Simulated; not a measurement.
# AlLu3N, r2SCANh: a self-consistent calculation at fixed positions

Program: an electronic-structure code (development build), plane waves with its own PAW datasets. The cell is a known structure type with other elements put in, at an estimated volume. It was generated, and needn't be a real material.

## Input

Lengths are in Å, energies in eV and positions fractional. Keys for the starting density, mixing and convergence are left out.

```yaml
crystal:
  lattice:
    - [4.483289, 0.0, 0.0]
    - [0.0, 4.483289, 0.0]
    - [0.0, 0.0, 4.483289]
  atoms:
    - { symbol: Al, position: [0.0, 0.0, 0.0] }
    - { symbol: Lu, position: [0.5, 0.5, 0.0] }
    - { symbol: Lu, position: [0.0, 0.5, 0.5] }
    - { symbol: Lu, position: [0.5, 0.0, 0.5] }
    - { symbol: "N", position: [0.5, 0.5, 0.5] }
kpoints:
  mp_grid: { grid: [2, 2, 2], shift: [0, 0, 0] }
magnetization:
  spin_polarized: false
scf:
  occupations: { method: fermi_dirac, width: 0.1154 }
hamiltonian:
  pseudopotentials: { kind: paw }
  xc: r2scanh
basis:
  ecutwfc: 500
```

## Result

The hybrid ran on the mesh above. Its free energy and density were then corrected to a 4×4×4 mesh, by adding the change that an r2SCAN run showed between the two meshes.

- Free energy: -45155.4552 eV per cell, -9031.0910 eV per atom (its zero depends on the PAW datasets)
- Valence electrons: 83
- k-points at the start of the run: 4
- Spin: not polarised

Electrons near each atom are the smooth valence density's integral over a sphere (radii in Å: Al 1.40, Lu 1.40, N 1.02). The spheres may overlap, only waves up to 11 Å⁻¹ are summed, and the values aren't ionic charges.

| Atom | Electrons |
|---|---|
| Al 1 | 2.16 |
| Lu 2 | 23.20 |
| Lu 3 | 23.20 |
| Lu 4 | 23.20 |
| N 5 | 5.12 |

Long-wave Fourier components of the smooth valence density, as its integral over the cell times exp(-iG·r), in electrons:

| h k l | d, Å | Re | Im |
|---|---|---|---|
| 0 0 1 | 4.483 | -23.4 | 0.00 |
| 0 1 0 | 4.483 | -23.4 | 0.00 |
| 1 0 0 | 4.483 | -23.4 | 0.00 |
| 0 1 1 | 3.170 | -13.4 | 0.00 |
| 0 1 -1 | 3.170 | -13.4 | 0.00 |
| 1 0 1 | 3.170 | -13.4 | 0.00 |
| 1 0 -1 | 3.170 | -13.4 | 0.00 |
| 1 1 0 | 3.170 | -13.4 | 0.00 |
| 1 -1 0 | 3.170 | -13.4 | 0.00 |
| 1 1 1 | 2.588 | 44.0 | 0.00 |
| 1 1 -1 | 2.588 | 44.0 | 0.00 |
| 1 -1 1 | 2.588 | 44.0 | 0.00 |
| 1 -1 -1 | 2.588 | 44.0 | 0.00 |
| 0 0 2 | 2.242 | 44.5 | 0.00 |

This state isn't known to be the ground state.
